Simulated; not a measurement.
# Pt2Si2As, PBE: a self-consistent calculation at fixed positions

Program: an electronic-structure code (development build), plane waves with its own PAW datasets. The cell is a known structure type with other elements put in, at an estimated volume. It was generated, and needn't be a real material.

## Input

Lengths are in Å, energies in eV and positions fractional. Keys for the starting density, mixing and convergence are left out.

```yaml
crystal:
  lattice:
    - [0.0, 4.052213, 0.0]
    - [4.052213, 0.0, 0.0]
    - [2.026106, 2.026106, -4.849032]
  atoms:
    - { symbol: Pt, position: [0.75, 0.25, 0.5] }
    - { symbol: Pt, position: [0.25, 0.75, 0.5] }
    - { symbol: Si, position: [0.37, 0.37, 0.26] }
    - { symbol: Si, position: [0.63, 0.63, 0.74] }
    - { symbol: As, position: [0.0, 0.0, 0.0] }
kpoints:
  mp_grid: { grid: [5, 5, 4], shift: [0.5, 0.5, 0.0] }
magnetization:
  spin_polarized: false
scf:
  occupations: { method: fermi_dirac }
  lower_state_search: "off"
hamiltonian:
  pseudopotentials: { kind: paw }
  xc: pbe
basis:
  ecutwfc: 420
```

## Result

- Free energy: -31174.1112 eV per cell, -6234.8222 eV per atom (its zero depends on the PAW datasets)
- Energy extrapolated to zero smearing: -31174.0688 eV per cell
- Valence electrons: 59
- k-points at the start of the run: 33
- Spin: not polarised

Electrons near each atom are the smooth valence density's integral over a sphere (radii in Å: Pt 1.40, Si 1.40, As 1.40). The spheres may overlap, only waves up to 11 Å⁻¹ are summed, and the values aren't ionic charges.

| Atom | Electrons |
|---|---|
| Pt 1 | 17.44 |
| Pt 2 | 17.44 |
| Si 3 | 4.08 |
| Si 4 | 4.08 |
| As 5 | 13.68 |

Long-wave Fourier components of the smooth valence density, as its integral over the cell times exp(-iG·r), in electrons:

| h k l | d, Å | Re | Im |
|---|---|---|---|
| 0 0 1 | 4.849 | -16.9 | 0.00 |
| 0 1 0 | 3.739 | 8.91 | 0.00 |
| 0 1 1 | 3.739 | 8.91 | 0.00 |
| 1 0 0 | 3.739 | 8.91 | 0.00 |
| 1 0 1 | 3.739 | 8.91 | 0.00 |
| 1 1 1 | 2.865 | -9.32 | 0.00 |
| 1 -1 0 | 2.865 | -9.34 | 0.00 |
| 0 1 2 | 2.527 | 9.70 | 0.00 |
| 0 1 -1 | 2.527 | 9.69 | 0.00 |
| 1 0 2 | 2.527 | 9.70 | 0.00 |
| 1 0 -1 | 2.527 | 9.69 | 0.00 |
| 1 1 0 | 2.467 | 26.1 | 0.00 |
| 1 1 2 | 2.467 | 26.1 | 0.00 |
| 1 -1 1 | 2.467 | 26.1 | 0.00 |

This state isn't known to be the ground state.
